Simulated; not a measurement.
# P12Co4, PBE: a self-consistent calculation at fixed positions

Program: an electronic-structure code (development build), plane waves with its own PAW datasets. The cell is strained, with displaced atoms. It was generated, and needn't be a real material.

## Input

Lengths are in Å, energies in eV and positions fractional. Keys for the starting density, mixing and convergence are left out.

```yaml
crystal:
  lattice:
    - [-3.893028, 3.889793, 3.895437]
    - [3.892168, -3.890722, 3.895505]
    - [3.888569, 3.886263, -3.896365]
  atoms:
    - { symbol: P, position: [0.512088, 0.124634, 0.359768] }
    - { symbol: P, position: [0.792011, 0.129807, 0.650088] }
    - { symbol: P, position: [0.496175, 0.812447, 0.667753] }
    - { symbol: P, position: [0.20679, 0.856895, 0.36739] }
    - { symbol: P, position: [0.391112, 0.511997, 0.156292] }
    - { symbol: P, position: [0.698027, 0.836103, 0.201361] }
    - { symbol: P, position: [0.655822, 0.535888, 0.869834] }
    - { symbol: P, position: [0.395384, 0.278796, 0.878266] }
    - { symbol: P, position: [0.134447, 0.334246, 0.47553] }
    - { symbol: P, position: [0.146199, 0.653181, 0.788938] }
    - { symbol: P, position: [0.942051, 0.713496, 0.556669] }
    - { symbol: P, position: [0.845875, 0.378494, 0.174759] }
    - { symbol: Co, position: [0.543495, 0.503808, 0.51335] }
    - { symbol: Co, position: [0.994503, 0.007674, 0.55686] }
    - { symbol: Co, position: [0.492721, 0.023809, 0.975509] }
    - { symbol: Co, position: [0.91215, 0.471029, 0.966278] }
kpoints:
  mp_grid: { grid: [3, 3, 4], shift: [0.5, 0.5, 0.5] }
magnetization:
  spin_polarized: false
scf:
  occupations: { method: fermi_dirac }
  lower_state_search: "off"
hamiltonian:
  pseudopotentials: { kind: paw }
  xc: pbe
basis:
  ecutwfc: 420
```

## Result

- Free energy: -29572.2759 eV per cell, -1848.2672 eV per atom (its zero depends on the PAW datasets)
- Energy extrapolated to zero smearing: -29572.1951 eV per cell
- Valence electrons: 128
- k-points at the start of the run: 18
- Spin: not polarised

Electrons near each atom are the smooth valence density's integral over a sphere (radii in Å: P 1.39, Co 1.39). The spheres may overlap, only waves up to 11 Å⁻¹ are summed, and the values aren't ionic charges.

| Atom | Electrons |
|---|---|
| P 1 | 4.77 |
| P 2 | 5.26 |
| P 3 | 4.87 |
| P 4 | 4.55 |
| P 5 | 4.86 |
| P 6 | 4.85 |
| P 7 | 5.79 |
| P 8 | 5.32 |
| P 9 | 4.44 |
| P 10 | 4.96 |
| P 11 | 5.62 |
| P 12 | 5.46 |
| Co 13 | 17.29 |
| Co 14 | 18.10 |
| Co 15 | 17.34 |
| Co 16 | 18.01 |

Long-wave Fourier components of the smooth valence density, as its integral over the cell times exp(-iG·r), in electrons:

| h k l | d, Å | Re | Im |
|---|---|---|---|
| 1 0 -1 | 5.506 | -6.64 | -0.32 |
| 0 1 0 | 5.505 | -4.58 | -2.99 |
| 0 1 -1 | 5.504 | -6.38 | -8.07 |
| 1 -1 0 | 5.503 | -2.73 | -10.7 |
| 1 0 0 | 5.503 | -5.91 | 13.0 |
| 0 0 1 | 5.497 | -4.41 | 12.6 |
| 1 1 -1 | 3.896 | -48.0 | -7.94 |
| 1 -1 -1 | 3.890 | -49.8 | -7.61 |
| 1 -1 1 | 3.888 | -46.8 | -5.44 |
| 0 2 -1 | 3.180 | -2.69 | -4.37 |
| 2 0 -1 | 3.179 | -5.85 | 10.2 |
| 1 1 -2 | 3.179 | -2.82 | 9.06 |
| 2 -1 -1 | 3.178 | 0.45 | -17.6 |
| 1 -2 0 | 3.178 | -3.15 | 3.78 |

This state isn't known to be the ground state.
